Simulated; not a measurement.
# Au3ErLi2Dy2N4, a composed functional: a self-consistent calculation at fixed positions

Program: an electronic-structure code (development build), plane waves with its own PAW datasets. The cell is a stack of two films. It was generated, and needn't be a real material.

## Input

Lengths are in Å, energies in eV and positions fractional. Keys for the starting density, mixing and convergence are left out.

```yaml
crystal:
  lattice:
    - [4.350417, -0.037993, 0.060384]
    - [-0.037993, 4.486897, 0.150496]
    - [0.142613, 0.355438, 10.34263]
  atoms:
    - { symbol: Au, position: [0.595557, 0.002896, 0.103822] }
    - { symbol: Au, position: [0.565474, 0.534127, 0.286596] }
    - { symbol: Au, position: [0.091537, 0.510867, 0.105499] }
    - { symbol: Er, position: [0.087579, 0.01753, 0.306474] }
    - { symbol: Li, position: [0.761336, 0.277369, 0.566011] }
    - { symbol: Li, position: [0.760642, 0.747303, 0.853409] }
    - { symbol: Dy, position: [0.227789, 0.30043, 0.848099] }
    - { symbol: Dy, position: [0.237942, 0.787809, 0.571718] }
    - { symbol: "N", position: [0.756479, 0.281771, 0.888758] }
    - { symbol: "N", position: [0.264662, 0.307171, 0.597171] }
    - { symbol: "N", position: [0.727401, 0.769214, 0.518495] }
    - { symbol: "N", position: [0.244144, 0.787271, 0.791469] }
kpoints:
  mp_grid: { grid: [4, 4, 2], shift: [0.0, 0.0, 0.0] }
magnetization:
  spin_polarized: false
scf:
  occupations: { method: methfessel_paxton, width: 0.0125 }
  lower_state_search: "off"
hamiltonian:
  pseudopotentials: { kind: paw }
  xc: { exchange: { pbe: 0.41, rpw86: 0.59 }, correlation: pbe }
basis:
  ecutwfc: 420
```

## Result

- Free energy: -74956.7317 eV per cell, -6246.3943 eV per atom (its zero depends on the PAW datasets)
- Energy extrapolated to zero smearing: -74956.7315 eV per cell
- Valence electrons: 145
- k-points at the start of the run: 20
- Spin: not polarised

Electrons near each atom are the smooth valence density's integral over a sphere (radii in Å: Au 1.40, Er 1.40, Li 1.40, Dy 1.40, N 1.02). The spheres may overlap, only waves up to 11 Å⁻¹ are summed, and the values aren't ionic charges.

| Atom | Electrons |
|---|---|
| Au 1 | 17.75 |
| Au 2 | 17.82 |
| Au 3 | 17.78 |
| Er 4 | 20.00 |
| Li 5 | 2.90 |
| Li 6 | 2.93 |
| Dy 7 | 18.18 |
| Dy 8 | 18.28 |
| N 9 | 4.67 |
| N 10 | 4.66 |
| N 11 | 4.63 |
| N 12 | 4.69 |

Long-wave Fourier components of the smooth valence density, as its integral over the cell times exp(-iG·r), in electrons:

| h k l | d, Å | Re | Im |
|---|---|---|---|
| 0 0 1 | 10.322 | 6.46 | -21.1 |
| 0 0 2 | 5.161 | -11.8 | -7.18 |
| 0 1 0 | 4.479 | 0.33 | 2.69 |
| 1 0 0 | 4.349 | 4.41 | -29.4 |
| 0 1 1 | 4.215 | -1.28 | -26.0 |
| 1 0 1 | 4.049 | 16.0 | 9.13 |
| 0 1 -1 | 4.010 | -14.3 | -15.6 |
| 1 0 -1 | 3.967 | -17.3 | 6.24 |
| 0 1 2 | 3.503 | 21.7 | 7.49 |
| 0 0 3 | 3.441 | -14.4 | 19.3 |
| 1 0 2 | 3.373 | 0.02 | 9.80 |
| 1 0 -2 | 3.280 | -0.71 | 0.03 |
| 0 1 -2 | 3.274 | -16.8 | 9.03 |
| 1 -1 0 | 3.149 | 3.91 | 5.57 |

This state isn't known to be the ground state.
